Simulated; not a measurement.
# Ga14Rb2, RPBE: a self-consistent calculation at fixed positions

Program: an electronic-structure code (development build), plane waves with its own PAW datasets. The cell is a slab in vacuum. It was generated, and needn't be a real material.

## Input

Lengths are in Å, energies in eV and positions fractional. Keys for the starting density, mixing and convergence are left out.

```yaml
crystal:
  lattice:
    - [12.225655, 0.0, 0.0]
    - [-0.038519, -6.571431, 0.0]
    - [0.0, 0.0, 12.207457]
  atoms:
    - { symbol: Ga, position: [0.280259, 0.23444, 0.335737] }
    - { symbol: Ga, position: [0.385627, 0.162621, 0.076112] }
    - { symbol: Ga, position: [0.060052, 0.446004, 0.092297] }
    - { symbol: Ga, position: [0.605148, 0.941329, 0.325629] }
    - { symbol: Ga, position: [0.081289, 0.148922, 0.222671] }
    - { symbol: Ga, position: [0.573769, 0.228165, 0.190908] }
    - { symbol: Ga, position: [0.700936, 0.457794, 0.039931] }
    - { symbol: Ga, position: [0.087597, 0.734413, 0.228759] }
    - { symbol: Ga, position: [0.253995, 0.463942, 0.021485] }
    - { symbol: Ga, position: [0.579446, 0.65387, 0.187259] }
    - { symbol: Rb, position: [0.828551, 0.947929, 0.107624] }
    - { symbol: Rb, position: [0.821712, 0.448389, 0.295725] }
    - { symbol: Ga, position: [0.382227, 0.755857, 0.081114] }
    - { symbol: Ga, position: [0.394292, 0.435674, 0.19673] }
    - { symbol: Ga, position: [0.270042, 0.632064, 0.339389] }
    - { symbol: Ga, position: [0.266778, 0.946983, 0.214647] }
kpoints:
  mp_grid: { grid: [2, 3, 1], shift: [0.5, 0.0, 0.0] }
magnetization:
  spin_polarized: false
scf:
  occupations: { method: fermi_dirac }
  lower_state_search: "off"
hamiltonian:
  pseudopotentials: { kind: paw }
  xc: rpbe
basis:
  ecutwfc: 420
```

## Result

- Free energy: -59583.5012 eV per cell, -3723.9688 eV per atom (its zero depends on the PAW datasets)
- Energy extrapolated to zero smearing: -59583.3208 eV per cell
- Valence electrons: 200
- k-points at the start of the run: 3
- Spin: not polarised

Electrons near each atom are the smooth valence density's integral over a sphere (radii in Å: Ga 1.40, Rb 1.40). The spheres may overlap, only waves up to 11 Å⁻¹ are summed, and the values aren't ionic charges.

| Atom | Electrons |
|---|---|
| Ga 1 | 11.93 |
| Ga 2 | 12.06 |
| Ga 3 | 11.93 |
| Ga 4 | 11.79 |
| Ga 5 | 11.89 |
| Ga 6 | 11.97 |
| Ga 7 | 11.70 |
| Ga 8 | 11.94 |
| Ga 9 | 11.90 |
| Ga 10 | 11.98 |
| Rb 11 | 7.46 |
| Rb 12 | 7.45 |
| Ga 13 | 12.00 |
| Ga 14 | 12.30 |
| Ga 15 | 11.88 |
| Ga 16 | 12.24 |

Long-wave Fourier components of the smooth valence density, as the integral over the cell of the density times exp(-iG·r), in electrons:

| h k l | d, Å | Re | Im |
|---|---|---|---|
| 1 0 0 | 12.225 | -29.5 | -45.9 |
| 0 0 1 | 12.207 | 63.1 | -143 |
| 1 0 1 | 8.638 | -43.0 | 10.2 |
| 1 0 -1 | 8.638 | 22.2 | -28.5 |
| 0 1 0 | 6.571 | -22.3 | -7.25 |
| 2 0 0 | 6.113 | -21.3 | -9.64 |
| 0 0 2 | 6.104 | -41.8 | -47.4 |
| 1 -1 0 | 5.802 | -0.10 | 2.94 |
| 0 1 1 | 5.786 | -23.9 | -2.99 |
| 0 1 -1 | 5.786 | -19.8 | -10.7 |
| 1 1 0 | 5.774 | -4.46 | 4.85 |
| 2 0 1 | 5.466 | -12.5 | 11.5 |
| 2 0 -1 | 5.466 | 16.9 | 0.67 |
| 1 0 2 | 5.461 | -2.11 | 18.2 |

This state isn't known to be the ground state.
